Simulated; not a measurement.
# Rb, r2SCAN: a self-consistent calculation at fixed positions

Program: an electronic-structure code (development build), plane waves with its own PAW datasets. The cell is a known structure type with other elements put in, then strained and with its atoms displaced. It was generated, and needn't be a real material.

## Input

Lengths are in Å, energies in eV and positions fractional. Keys for the starting density, mixing and convergence are left out.

```yaml
crystal:
  lattice:
    - [-0.040692, 2.948368, 3.022673]
    - [2.782519, 0.003765, 2.978216]
    - [2.757699, 2.879092, 0.028585]
  atoms:
    - { symbol: Rb, position: [0.966231, 0.975857, 0.993716] }
kpoints:
  mp_grid: { grid: [5, 5, 6], shift: [0.0, 0.0, 0.0] }
magnetization:
  spin_polarized: false
scf:
  occupations: { method: tetrahedron }
  lower_state_search: "off"
hamiltonian:
  pseudopotentials: { kind: paw }
  xc: r2scan
basis:
  ecutwfc: 500
```

## Result

- Free energy: -3277.5078 eV per cell, -3277.5078 eV per atom (its zero depends on the PAW datasets)
- Valence electrons: 9
- k-points at the start of the run: 76
- Spin: not polarised

Electrons near each atom are the smooth valence density's integral over a sphere (radii in Å: Rb 1.40). The spheres may overlap, only waves up to 11 Å⁻¹ are summed, and the values aren't ionic charges.

| Atom | Electrons |
|---|---|
| Rb 1 | 7.48 |

Long-wave Fourier components of the smooth valence density, as its integral over the cell times exp(-iG·r), in electrons:

| h k l | d, Å | Re | Im |
|---|---|---|---|
| 1 0 0 | 3.399 | 4.63 | 1.00 |
| 1 1 1 | 3.334 | 4.28 | 1.82 |
| 0 1 0 | 3.333 | 4.60 | 0.70 |
| 0 0 1 | 3.293 | 4.59 | 0.18 |
| 1 1 0 | 2.985 | 3.87 | 1.47 |
| 1 0 1 | 2.911 | 3.88 | 1.00 |
| 0 1 1 | 2.790 | 3.72 | 0.72 |
| 2 1 1 | 2.110 | 1.77 | 1.25 |
| 0 1 -1 | 2.059 | 2.01 | 0.23 |
| 1 0 -1 | 2.044 | 1.95 | 0.34 |
| 1 -1 0 | 2.038 | 1.96 | 0.12 |
| 1 2 1 | 2.033 | 1.66 | 1.03 |
| 1 1 2 | 1.991 | 1.65 | 0.78 |
| 2 1 0 | 1.803 | 1.08 | 0.70 |

This state isn't known to be the ground state.
